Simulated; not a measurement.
# NbO3Ca, r2SCAN +U with spin-orbit coupling: a self-consistent calculation at fixed positions

Program: an electronic-structure code (development build), plane waves with its own PAW datasets. The cell is a known structure type with other elements put in, at an estimated volume. It was generated, and needn't be a real material.

## Input

Lengths are in Å, energies in eV and positions fractional. Keys for the starting density, mixing and convergence are left out.

```yaml
crystal:
  lattice:
    - [4.08018358, 0.0, 0.0]
    - [0.0, 4.08018358, 0.0]
    - [0.0, 0.0, 4.08018358]
  atoms:
    - { symbol: Nb, position: [0.0, 0.0, 0.0] }
    - { symbol: O, position: [0.5, 0.0, 0.0] }
    - { symbol: O, position: [0.0, 0.5, 0.0] }
    - { symbol: O, position: [0.0, 0.0, 0.5] }
    - { symbol: Ca, position: [0.5, 0.5, 0.5] }
kpoints:
  mp_grid: { grid: [5, 5, 5], shift: [0.0, 0.0, 0.0] }
magnetization:
  noncollinear: true
  spin_orbit: true
scf:
  occupations: { method: gaussian, width: 0.0221 }
hamiltonian:
  pseudopotentials: { kind: paw_fr }
  xc: r2scan
  hubbard:
    projectors: all-electron-ortho-atomic
    sites: [{ species: Nb, l: d, u: 4.15, j: 0.67 }]
    double_counting: amf
basis:
  ecutwfc: 500
```

## Result

- Free energy: -8091.8731 eV per cell, -1618.3746 eV per atom (its zero depends on the PAW datasets)
- Energy extrapolated to zero smearing: -8091.8729 eV per cell
- Valence electrons: 41
- k-points at the start of the run: 63 (the crystal's symmetry wasn't imposed)
- Spin: spinor wavefunctions, with every site's spin moment under 0.01 μB

Electrons near each atom are the smooth valence density's integral over a sphere (radii in Å: Nb 1.40, O 0.95, Ca 1.40). The spheres may overlap, only waves up to 11 Å⁻¹ are summed, and the values aren't ionic charges.

| Atom | Electrons |
|---|---|
| Nb 1 | 11.83 |
| O 2 | 5.75 |
| O 3 | 5.75 |
| O 4 | 5.75 |
| Ca 5 | 8.23 |

Eigenvalues of the Hubbard occupation matrices (spin and orbital together):

- Nb 1 4d: 0.28 0.28 0.30 0.30 0.31 0.31 0.41 0.41 0.43 0.43

Long-wave Fourier components of the smooth valence density, as the integral over the cell of the density times exp(-iG·r), in electrons:

| h k l | d, Å | Re | Im |
|---|---|---|---|
| 0 0 1 | 4.080 | 7.09 | 0.00 |
| 0 1 0 | 4.080 | 7.13 | 0.00 |
| 1 0 0 | 4.080 | 7.13 | 0.00 |
| 0 1 1 | 2.885 | 7.33 | 0.00 |
| 0 1 -1 | 2.885 | 7.33 | 0.00 |
| 1 0 1 | 2.885 | 7.33 | 0.00 |
| 1 0 -1 | 2.885 | 7.33 | 0.00 |
| 1 1 0 | 2.885 | 7.34 | 0.00 |
| 1 -1 0 | 2.885 | 7.34 | 0.00 |
| 1 1 1 | 2.356 | -10.6 | 0.00 |
| 1 1 -1 | 2.356 | -10.6 | 0.00 |
| 1 -1 1 | 2.356 | -10.6 | 0.00 |
| 1 -1 -1 | 2.356 | -10.6 | 0.00 |
| 0 0 2 | 2.040 | 16.8 | 0.00 |

A later search on this cell and these settings reached a state 37 meV per atom lower, so the state above isn't the ground state.
